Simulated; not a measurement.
# O4Fe2Li2, PBE: a self-consistent calculation at fixed positions

Program: an electronic-structure code (development build), plane waves with its own PAW datasets. The cell is a known structure type with other elements put in, at an estimated volume. It was generated, and needn't be a real material.

## Input

Lengths are in Å, energies in eV and positions fractional. Keys for the starting density, mixing and convergence are left out.

```yaml
crystal:
  lattice:
    - [2.48779726, 1.33491546, 0.0]
    - [-2.48779726, 4.00474637, 0.0]
    - [-0.66030756, 1.33491546, -4.88784405]
  atoms:
    - { symbol: O, position: [0.0195, 0.2585, 0.205] }
    - { symbol: O, position: [0.5195, 0.7585, 0.205] }
    - { symbol: O, position: [0.4805, 0.2415, 0.795] }
    - { symbol: O, position: [0.9805, 0.7415, 0.795] }
    - { symbol: Fe, position: [0.0, 0.0, 0.0], spin: 4.0 }
    - { symbol: Fe, position: [0.5, 0.5, 0.0], spin: 4.0 }
    - { symbol: Li, position: [0.0, 0.5, 0.5] }
    - { symbol: Li, position: [0.5, 0.0, 0.5] }
kpoints:
  mp_grid: { grid: [6, 4, 4], shift: [0.0, 0.0, 0.0] }
magnetization:
  spin_polarized: true
scf:
  occupations: { method: tetrahedron }
hamiltonian:
  pseudopotentials: { kind: paw }
  xc: pbe
basis:
  ecutwfc: 420
```

## Result

- Free energy: -11641.7164 eV per cell, -1455.2145 eV per atom (its zero depends on the PAW datasets)
- Valence electrons: 62
- k-points at the start of the run: 52
- Spin: collinear
- Total spin moment of the cell: about 2.0 μB

Electrons near each atom are the smooth valence density's integral over a sphere (radii in Å: O 0.95, Fe 1.40, Li 1.40). The spheres may overlap, only waves up to 11 Å⁻¹ are summed, and the values aren't ionic charges. The spin moments are the program's own, from other spheres that don't overlap.

| Atom | Electrons | Spin moment, μB |
|---|---|---|
| O 1 | 5.81 | 0.03 |
| O 2 | 5.81 | 0.03 |
| O 3 | 5.81 | 0.03 |
| O 4 | 5.81 | 0.03 |
| Fe 5 | 17.61 | 0.83 |
| Fe 6 | 17.61 | 0.83 |
| Li 7 | 3.19 | 0.00 |
| Li 8 | 3.19 | 0.00 |

Long-wave Fourier components of the smooth valence density, as the integral over the cell of the density times exp(-iG·r), in electrons:

| h k l | d, Å | Re | Im |
|---|---|---|---|
| 0 0 1 | 4.888 | 28.9 | 0.00 |
| 1 -1 0 | 2.465 | 17.8 | 0.00 |
| 0 0 2 | 2.444 | 10.3 | 0.00 |
| 1 -1 -1 | 2.330 | 8.81 | 0.00 |
| 1 1 0 | 2.317 | 13.4 | 0.00 |
| 0 2 1 | 2.317 | 13.4 | 0.00 |
| 1 1 1 | 2.251 | 7.94 | 0.00 |
| 0 2 0 | 2.251 | 7.94 | 0.00 |
| 1 -1 1 | 2.091 | 33.1 | 0.00 |
| 1 1 -1 | 1.965 | 30.1 | 0.00 |
| 0 2 2 | 1.965 | 30.1 | 0.00 |
| 1 -1 -2 | 1.865 | 6.47 | 0.00 |
| 1 1 2 | 1.850 | 8.66 | 0.00 |
| 0 2 -1 | 1.850 | 8.67 | 0.00 |

This state isn't known to be the ground state.
